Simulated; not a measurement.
# Tl6As2S6, a composed functional: a self-consistent calculation at fixed positions

Program: an electronic-structure code (development build), plane waves with its own PAW datasets. The cell is a slab in vacuum. It was generated, and needn't be a real material.

## Input

Lengths are in Å, energies in eV and positions fractional. Keys for the starting density, mixing and convergence are left out.

```yaml
crystal:
  lattice:
    - [5.655599, 0.0, 0.0]
    - [-1.339401, -5.974774, 0.0]
    - [0.0, 0.0, 25.56692179]
  atoms:
    - { symbol: Tl, position: [0.706747, 0.36383, 0.45061011] }
    - { symbol: Tl, position: [0.320248, 0.045536, 0.65358568] }
    - { symbol: Tl, position: [0.318544, 0.764951, 0.44839087] }
    - { symbol: Tl, position: [0.930869, 0.432129, 0.65375265] }
    - { symbol: Tl, position: [0.862426, 0.886002, 0.37080551] }
    - { symbol: Tl, position: [0.476512, 0.554928, 0.57464964] }
    - { symbol: As, position: [0.361089, 0.377818, 0.33753112] }
    - { symbol: As, position: [0.984634, 0.057095, 0.54039929] }
    - { symbol: S, position: [0.355561, 0.010367, 0.33246083] }
    - { symbol: S, position: [0.976428, 0.701539, 0.53670711] }
    - { symbol: S, position: [0.991542, 0.372504, 0.33330353] }
    - { symbol: S, position: [0.603101, 0.049749, 0.53687878] }
    - { symbol: S, position: [0.101919, 0.167123, 0.46501121] }
    - { symbol: S, position: [0.722307, 0.849814, 0.66753917] }
kpoints:
  mp_grid: { grid: [3, 3, 1], shift: [0.5, 0.5, 0.0] }
magnetization:
  spin_polarized: false
scf:
  occupations: { method: methfessel_paxton, width: 0.15 }
  lower_state_search: "off"
hamiltonian:
  pseudopotentials: { kind: paw }
  xc: { exchange: b88, correlation: pbe }
efield:
  axis: 3
  dipole_correction: true
basis:
  ecutwfc: 420
```

## Result

- Free energy: -84090.2443 eV per cell, -6006.4460 eV per atom (its zero depends on the PAW datasets)
- Energy extrapolated to zero smearing: -84090.2473 eV per cell
- Valence electrons: 144
- k-points at the start of the run: 5
- Spin: not polarised

Electrons near each atom are the smooth valence density's integral over a sphere (radii in Å: Tl 1.40, As 1.40, S 1.32). The spheres may overlap, only waves up to 11 Å⁻¹ are summed, and the values aren't ionic charges.

| Atom | Electrons |
|---|---|
| Tl 1 | 11.21 |
| Tl 2 | 11.16 |
| Tl 3 | 11.19 |
| Tl 4 | 11.13 |
| Tl 5 | 11.18 |
| Tl 6 | 11.19 |
| As 7 | 14.12 |
| As 8 | 14.57 |
| S 9 | 5.24 |
| S 10 | 5.38 |
| S 11 | 5.35 |
| S 12 | 5.39 |
| S 13 | 5.47 |
| S 14 | 5.10 |

Long-wave Fourier components of the smooth valence density, as its integral over the cell times exp(-iG·r), in electrons:

| h k l | d, Å | Re | Im |
|---|---|---|---|
| 0 0 1 | 25.567 | -108 | -3.06 |
| 0 0 2 | 12.784 | 30.8 | 2.00 |
| 0 0 3 | 8.522 | 23.8 | 2.75 |
| 0 0 4 | 6.392 | -23.2 | -6.87 |
| 0 1 0 | 5.975 | 5.57 | -8.78 |
| 0 1 1 | 5.818 | -10.4 | 8.48 |
| 0 1 -1 | 5.818 | -1.14 | -0.53 |
| 1 0 0 | 5.519 | 4.53 | -4.64 |
| 0 1 2 | 5.413 | 9.13 | 1.05 |
| 0 1 -2 | 5.413 | 3.24 | 8.98 |
| 1 0 1 | 5.394 | -11.4 | 4.98 |
| 1 0 -1 | 5.394 | 2.08 | -3.32 |
| 0 0 5 | 5.113 | -10.1 | 6.96 |
| 1 0 2 | 5.067 | 9.97 | 2.28 |

This state isn't known to be the ground state.
